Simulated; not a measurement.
# PdO6Sm3, PBE: a self-consistent calculation at fixed positions

Program: an electronic-structure code (development build), plane waves with its own PAW datasets. The cell is a known structure type with other elements put in, then strained and with its atoms displaced. It was generated, and needn't be a real material.

## Input

Lengths are in Å, energies in eV and positions fractional. Keys for the starting density, mixing and convergence are left out.

```yaml
crystal:
  lattice:
    - [3.596228, 0.008853, -0.007592]
    - [-0.064568, 5.44494, 0.014465]
    - [-1.547643, -0.119602, 6.605612]
  atoms:
    - { symbol: Pd, position: [0.00489, 0.999199, 0.00665] }
    - { symbol: O, position: [0.144888, 0.797032, 0.799565] }
    - { symbol: O, position: [0.902205, 0.190936, 0.210569] }
    - { symbol: O, position: [0.149777, 0.287343, 0.885993] }
    - { symbol: O, position: [0.847966, 0.711337, 0.113791] }
    - { symbol: Sm, position: [0.989831, 0.000469, 0.512045] }
    - { symbol: Sm, position: [0.381518, 0.471348, 0.235836] }
    - { symbol: Sm, position: [0.608612, 0.510832, 0.753511] }
    - { symbol: O, position: [0.467981, 0.756613, 0.455508] }
    - { symbol: O, position: [0.502306, 0.243193, 0.516121] }
kpoints:
  mp_grid: { grid: [5, 4, 3], shift: [0.5, 0.0, 0.0] }
magnetization:
  spin_polarized: false
scf:
  occupations: { method: fermi_dirac }
  lower_state_search: "off"
hamiltonian:
  pseudopotentials: { kind: paw }
  xc: pbe
basis:
  ecutwfc: 420
```

## Result

- Free energy: -35108.1972 eV per cell, -3510.8197 eV per atom (its zero depends on the PAW datasets)
- Energy extrapolated to zero smearing: -35107.2531 eV per cell
- Valence electrons: 102
- k-points at the start of the run: 31
- Spin: not polarised

Electrons near each atom are the smooth valence density's integral over a sphere (radii in Å: Pd 1.40, O 0.95, Sm 1.40). The spheres may overlap, only waves up to 11 Å⁻¹ are summed, and the values aren't ionic charges.

| Atom | Electrons |
|---|---|
| Pd 1 | 18.33 |
| O 2 | 5.73 |
| O 3 | 5.79 |
| O 4 | 5.72 |
| O 5 | 5.71 |
| Sm 6 | 13.99 |
| Sm 7 | 13.96 |
| Sm 8 | 13.90 |
| O 9 | 5.74 |
| O 10 | 5.78 |

Long-wave Fourier components of the smooth valence density, as its integral over the cell times exp(-iG·r), in electrons:

| h k l | d, Å | Re | Im |
|---|---|---|---|
| 0 0 1 | 6.603 | 4.71 | -0.70 |
| 0 1 0 | 5.444 | 4.45 | -1.22 |
| 0 1 -1 | 4.232 | 3.87 | 0.79 |
| 0 1 1 | 4.170 | -3.33 | 0.12 |
| 1 0 0 | 3.499 | 10.5 | -2.15 |
| 1 0 -1 | 3.437 | 19.3 | -0.71 |
| 0 0 2 | 3.301 | 4.85 | -1.63 |
| 1 -1 0 | 2.961 | 34.9 | 0.39 |
| 1 1 0 | 2.927 | 31.2 | 0.30 |
| 1 -1 -1 | 2.912 | -6.03 | 0.73 |
| 1 1 -1 | 2.900 | -10.2 | -2.17 |
| 0 1 -2 | 2.842 | 32.4 | 1.54 |
| 1 0 1 | 2.834 | 15.3 | -1.17 |
| 0 1 2 | 2.804 | 33.1 | -0.47 |

This state isn't known to be the ground state.
